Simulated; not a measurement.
# CdCu2Br2, PBE: a self-consistent calculation at fixed positions

Program: an electronic-structure code (development build), plane waves with its own PAW datasets. The cell is a known structure type with other elements put in, then strained and with its atoms displaced. It was generated, and needn't be a real material.

## Input

Lengths are in Å, energies in eV and positions fractional. Keys for the starting density, mixing and convergence are left out.

```yaml
crystal:
  lattice:
    - [4.350321, 4.426139, 0.011401]
    - [4.27447, -4.350287, 0.011416]
    - [-0.011021, 7.0e-06, -4.225913]
  atoms:
    - { symbol: Cd, position: [0.007493, 0.999033, 0.036009] }
    - { symbol: Cu, position: [0.236253, 0.726047, 0.001171] }
    - { symbol: Cu, position: [0.75512, 0.250884, 0.987976] }
    - { symbol: Br, position: [0.233032, 0.221676, 0.482752] }
    - { symbol: Br, position: [0.755095, 0.77777, 0.503467] }
kpoints:
  mp_grid: { grid: [3, 3, 4], shift: [0.5, 0.0, 0.5] }
magnetization:
  spin_polarized: false
scf:
  occupations: { method: gaussian, width: 0.0274 }
  lower_state_search: "off"
hamiltonian:
  pseudopotentials: { kind: paw }
  xc: pbe
basis:
  ecutwfc: 420
```

## Result

- Free energy: -27067.2331 eV per cell, -5413.4466 eV per atom (its zero depends on the PAW datasets)
- Energy extrapolated to zero smearing: -27067.2324 eV per cell
- Valence electrons: 72
- k-points at the start of the run: 18
- Spin: not polarised

Electrons near each atom are the smooth valence density's integral over a sphere (radii in Å: Cd 1.40, Cu 1.40, Br 1.40). The spheres may overlap, only waves up to 11 Å⁻¹ are summed, and the values aren't ionic charges.

| Atom | Electrons |
|---|---|
| Cd 1 | 18.98 |
| Cu 2 | 18.21 |
| Cu 3 | 18.19 |
| Br 4 | 5.99 |
| Br 5 | 5.94 |

Long-wave Fourier components of the smooth valence density, as its integral over the cell times exp(-iG·r), in electrons:

| h k l | d, Å | Re | Im |
|---|---|---|---|
| 1 0 0 | 6.205 | 20.9 | -0.76 |
| 0 1 0 | 6.098 | 17.2 | -0.05 |
| 1 -1 0 | 4.388 | -7.64 | 0.96 |
| 1 1 0 | 4.312 | 39.7 | 2.22 |
| 0 0 1 | 4.226 | 39.3 | -2.89 |
| 1 0 -1 | 3.499 | 17.7 | 2.58 |
| 1 0 1 | 3.487 | 13.8 | -3.98 |
| 0 1 -1 | 3.479 | 9.94 | 3.27 |
| 0 1 1 | 3.467 | 11.6 | -3.35 |
| 2 0 0 | 3.103 | -21.5 | -3.32 |
| 0 2 0 | 3.049 | -20.6 | -4.03 |
| 1 -1 1 | 3.044 | -22.1 | -3.86 |
| 1 -1 -1 | 3.044 | -21.6 | 4.69 |
| 1 1 -1 | 3.026 | 47.7 | 4.35 |

This state isn't known to be the ground state.
